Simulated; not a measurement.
# Cl10Pa2, a composed functional: a self-consistent calculation at fixed positions

Program: an electronic-structure code (development build), plane waves with its own PAW datasets. The cell is strained, with displaced atoms. It was generated, and needn't be a real material.

## Input

Lengths are in Å, energies in eV and positions fractional. Keys for the starting density, mixing and convergence are left out.

```yaml
crystal:
  lattice:
    - [4.229712, 5.565204, -0.119043]
    - [3.979647, -5.389607, 0.223518]
    - [2.181071, 0.292171, -7.664358]
  atoms:
    - { symbol: Cl, position: [0.291016, 0.703887, 0.744304] }
    - { symbol: Cl, position: [0.70883, 0.284835, 0.245076] }
    - { symbol: Cl, position: [0.392255, 0.253302, 0.669189] }
    - { symbol: Cl, position: [0.758089, 0.617044, 0.834894] }
    - { symbol: Cl, position: [0.616097, 0.744602, 0.328576] }
    - { symbol: Cl, position: [0.251849, 0.377561, 0.153959] }
    - { symbol: Cl, position: [0.131823, 0.860358, 0.437256] }
    - { symbol: Cl, position: [0.135119, 0.871361, 0.06136] }
    - { symbol: Cl, position: [0.886214, 0.129942, 0.555775] }
    - { symbol: Cl, position: [0.854133, 0.124011, 0.942538] }
    - { symbol: Pa, position: [0.073053, 0.930763, 0.7463] }
    - { symbol: Pa, position: [0.924148, 0.06711, 0.256001] }
kpoints:
  mp_grid: { grid: [3, 3, 3], shift: [0.0, 0.5, 0.5] }
magnetization:
  spin_polarized: false
scf:
  occupations: { method: cold, width: 0.0383 }
  lower_state_search: "off"
hamiltonian:
  pseudopotentials: { kind: paw }
  xc: { exchange: r2scan, correlation: pbesol }
basis:
  ecutwfc: 500
```

## Result

- Free energy: -38236.6138 eV per cell, -3186.3845 eV per atom (its zero depends on the PAW datasets)
- Energy extrapolated to zero smearing: -38236.6138 eV per cell
- Valence electrons: 96
- k-points at the start of the run: 14
- Spin: not polarised

Electrons near each atom are the smooth valence density's integral over a sphere (radii in Å: Cl 1.28, Pa 1.40). The spheres may overlap, only waves up to 11 Å⁻¹ are summed, and the values aren't ionic charges.

| Atom | Electrons |
|---|---|
| Cl 1 | 6.31 |
| Cl 2 | 6.35 |
| Cl 3 | 6.24 |
| Cl 4 | 6.26 |
| Cl 5 | 6.26 |
| Cl 6 | 6.25 |
| Cl 7 | 6.36 |
| Cl 8 | 6.35 |
| Cl 9 | 6.42 |
| Cl 10 | 6.35 |
| Pa 11 | 9.75 |
| Pa 12 | 9.81 |

Long-wave Fourier components of the smooth valence density, as its integral over the cell times exp(-iG·r), in electrons:

| h k l | d, Å | Re | Im |
|---|---|---|---|
| 0 0 1 | 7.680 | 0.08 | -0.21 |
| 1 0 0 | 6.494 | 21.8 | 0.10 |
| 0 1 0 | 6.338 | 21.9 | 0.24 |
| 1 0 1 | 5.716 | 13.3 | 0.58 |
| 1 -1 0 | 5.465 | 14.8 | -0.23 |
| 0 1 1 | 5.358 | -13.3 | -1.40 |
| 1 -1 1 | 4.593 | 12.8 | -0.08 |
| 0 1 -1 | 4.524 | 3.97 | 0.10 |
| 1 0 -1 | 4.440 | -5.88 | 0.47 |
| 1 -1 -1 | 4.324 | -12.9 | -0.11 |
| 1 1 1 | 3.965 | -1.45 | 0.42 |
| 1 1 0 | 3.961 | 28.9 | 1.01 |
| 0 0 2 | 3.840 | -17.7 | -0.62 |
| 1 0 2 | 3.742 | -10.5 | -0.20 |

This state isn't known to be the ground state.
